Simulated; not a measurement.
# Tb2As2O8, PBE: a self-consistent calculation at fixed positions

Program: an electronic-structure code (development build), plane waves with its own PAW datasets. The cell is a known structure type with other elements put in, then strained and with its atoms displaced. It was generated, and needn't be a real material.

## Input

Lengths are in Å, energies in eV and positions fractional. Keys for the starting density, mixing and convergence are left out.

```yaml
crystal:
  lattice:
    - [-3.539365, 3.566529, 3.119879]
    - [3.564817, -3.562352, 3.144207]
    - [3.573056, 3.596043, -3.115103]
  atoms:
    - { symbol: Tb, position: [0.989111, 0.002648, 0.982903] }
    - { symbol: Tb, position: [0.764309, 0.260954, 0.515542] }
    - { symbol: As, position: [0.513724, 0.510528, 4.9e-05] }
    - { symbol: As, position: [0.235837, 0.747723, 0.512174] }
    - { symbol: O, position: [0.507983, 0.357344, 0.173281] }
    - { symbol: O, position: [0.089439, 0.409283, 0.331578] }
    - { symbol: O, position: [0.189974, 0.364716, 0.844709] }
    - { symbol: O, position: [0.071421, 0.764663, 0.670802] }
    - { symbol: O, position: [0.225808, 0.906729, 0.31104] }
    - { symbol: O, position: [0.660385, 0.489787, 0.835725] }
    - { symbol: O, position: [0.588799, 0.918089, 0.687576] }
    - { symbol: O, position: [0.666594, 0.828619, 0.163636] }
kpoints:
  mp_grid: { grid: [4, 4, 4], shift: [0.5, 0.5, 0.5] }
magnetization:
  spin_polarized: false
scf:
  occupations: { method: fermi_dirac }
  lower_state_search: "off"
hamiltonian:
  pseudopotentials: { kind: paw }
  xc: pbe
basis:
  ecutwfc: 420
```

## Result

- Free energy: -34130.9096 eV per cell, -2844.2425 eV per atom (its zero depends on the PAW datasets)
- Energy extrapolated to zero smearing: -34130.0453 eV per cell
- Valence electrons: 116
- k-points at the start of the run: 32
- Spin: not polarised

Electrons near each atom are the smooth valence density's integral over a sphere (radii in Å: Tb 1.40, As 1.40, O 0.95). The spheres may overlap, only waves up to 11 Å⁻¹ are summed, and the values aren't ionic charges.

| Atom | Electrons |
|---|---|
| Tb 1 | 16.76 |
| Tb 2 | 16.68 |
| As 3 | 19.83 |
| As 4 | 17.59 |
| O 5 | 5.97 |
| O 6 | 5.85 |
| O 7 | 6.00 |
| O 8 | 6.01 |
| O 9 | 5.74 |
| O 10 | 6.11 |
| O 11 | 5.82 |
| O 12 | 6.03 |

Long-wave Fourier components of the smooth valence density, as its integral over the cell times exp(-iG·r), in electrons:

| h k l | d, Å | Re | Im |
|---|---|---|---|
| 0 0 1 | 5.080 | 1.90 | 3.69 |
| 1 -1 0 | 5.032 | 2.09 | 0.41 |
| 0 1 0 | 4.727 | -3.10 | 2.05 |
| 1 0 0 | 4.718 | 1.79 | 1.60 |
| 0 1 -1 | 4.712 | -0.27 | -1.20 |
| 1 0 -1 | 4.689 | -2.93 | 1.48 |
| 1 -1 1 | 3.581 | 55.8 | 0.47 |
| 1 -1 -1 | 3.569 | 56.0 | 3.53 |
| 1 1 -1 | 3.132 | 1.75 | -2.32 |
| 1 0 1 | 2.864 | -9.59 | 7.12 |
| 0 1 1 | 2.863 | -4.73 | -2.86 |
| 0 1 -2 | 2.853 | -8.10 | 3.23 |
| 1 0 -2 | 2.845 | -4.29 | -5.31 |
| 1 -2 0 | 2.845 | -7.39 | 4.80 |

This state isn't known to be the ground state.
